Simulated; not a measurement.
# O4Au2Rb2Ca4, a composed functional: a self-consistent calculation at fixed positions

Program: an electronic-structure code (development build), plane waves with its own PAW datasets. The cell is a known structure type with other elements put in, at an estimated volume. It was generated, and needn't be a real material.

## Input

Lengths are in Å, energies in eV and positions fractional. Keys for the starting density, mixing and convergence are left out.

```yaml
crystal:
  lattice:
    - [10.704437, 0.0, 0.0]
    - [0.0, 5.71126, 0.0]
    - [0.0, 0.0, 4.174898]
  atoms:
    - { symbol: O, position: [0.1442, 0.753, 0.0] }
    - { symbol: O, position: [0.8558, 0.247, 0.0] }
    - { symbol: O, position: [0.6442, 0.747, 0.5] }
    - { symbol: O, position: [0.3558, 0.253, 0.5] }
    - { symbol: Au, position: [0.0, 0.0, 0.0] }
    - { symbol: Au, position: [0.5, 0.5, 0.5] }
    - { symbol: Rb, position: [0.0, 0.5, 0.5] }
    - { symbol: Rb, position: [0.5, 0.0, 0.0] }
    - { symbol: Ca, position: [0.2648, 0.3996, 0.0] }
    - { symbol: Ca, position: [0.7352, 0.6004, 0.0] }
    - { symbol: Ca, position: [0.7648, 0.1004, 0.5] }
    - { symbol: Ca, position: [0.2352, 0.8996, 0.5] }
kpoints:
  mp_grid: { grid: [2, 3, 4], shift: [0.0, 0.0, 0.5] }
magnetization:
  spin_polarized: false
scf:
  occupations: { method: fermi_dirac }
  lower_state_search: "off"
hamiltonian:
  pseudopotentials: { kind: paw }
  xc: { exchange: { rpw86: 0.23, b88: 0.77 }, correlation: pbe }
basis:
  ecutwfc: 420
```

## Result

- Free energy: -42553.2938 eV per cell, -3546.1078 eV per atom (its zero depends on the PAW datasets)
- Energy extrapolated to zero smearing: -42553.2150 eV per cell
- Valence electrons: 120
- k-points at the start of the run: 8
- Spin: not polarised

Electrons near each atom are the smooth valence density's integral over a sphere (radii in Å: O 0.95, Au 1.40, Rb 1.40, Ca 1.40). The spheres may overlap, only waves up to 11 Å⁻¹ are summed, and the values aren't ionic charges.

| Atom | Electrons |
|---|---|
| O 1 | 5.60 |
| O 2 | 5.60 |
| O 3 | 5.60 |
| O 4 | 5.60 |
| Au 5 | 17.87 |
| Au 6 | 17.87 |
| Rb 7 | 7.51 |
| Rb 8 | 7.51 |
| Ca 9 | 8.48 |
| Ca 10 | 8.48 |
| Ca 11 | 8.48 |
| Ca 12 | 8.48 |

Long-wave Fourier components of the smooth valence density, as its integral over the cell times exp(-iG·r), in electrons:

| h k l | d, Å | Re | Im |
|---|---|---|---|
| 2 0 0 | 5.352 | 9.48 | 0.00 |
| 1 1 0 | 5.039 | 21.4 | 0.00 |
| 1 -1 0 | 5.039 | 21.4 | 0.00 |
| 2 1 0 | 3.905 | 22.6 | 0.00 |
| 2 -1 0 | 3.905 | -22.6 | 0.00 |
| 1 0 1 | 3.889 | 27.4 | 0.00 |
| 1 0 -1 | 3.889 | 27.4 | 0.00 |
| 0 1 1 | 3.370 | 15.4 | 0.00 |
| 0 1 -1 | 3.370 | 15.4 | 0.00 |
| 1 1 1 | 3.215 | 0.99 | 0.00 |
| 1 1 -1 | 3.215 | 0.99 | 0.00 |
| 1 -1 1 | 3.215 | -0.99 | 0.00 |
| 1 -1 -1 | 3.215 | -0.99 | 0.00 |
| 3 1 0 | 3.026 | 9.66 | 0.00 |

This state isn't known to be the ground state.
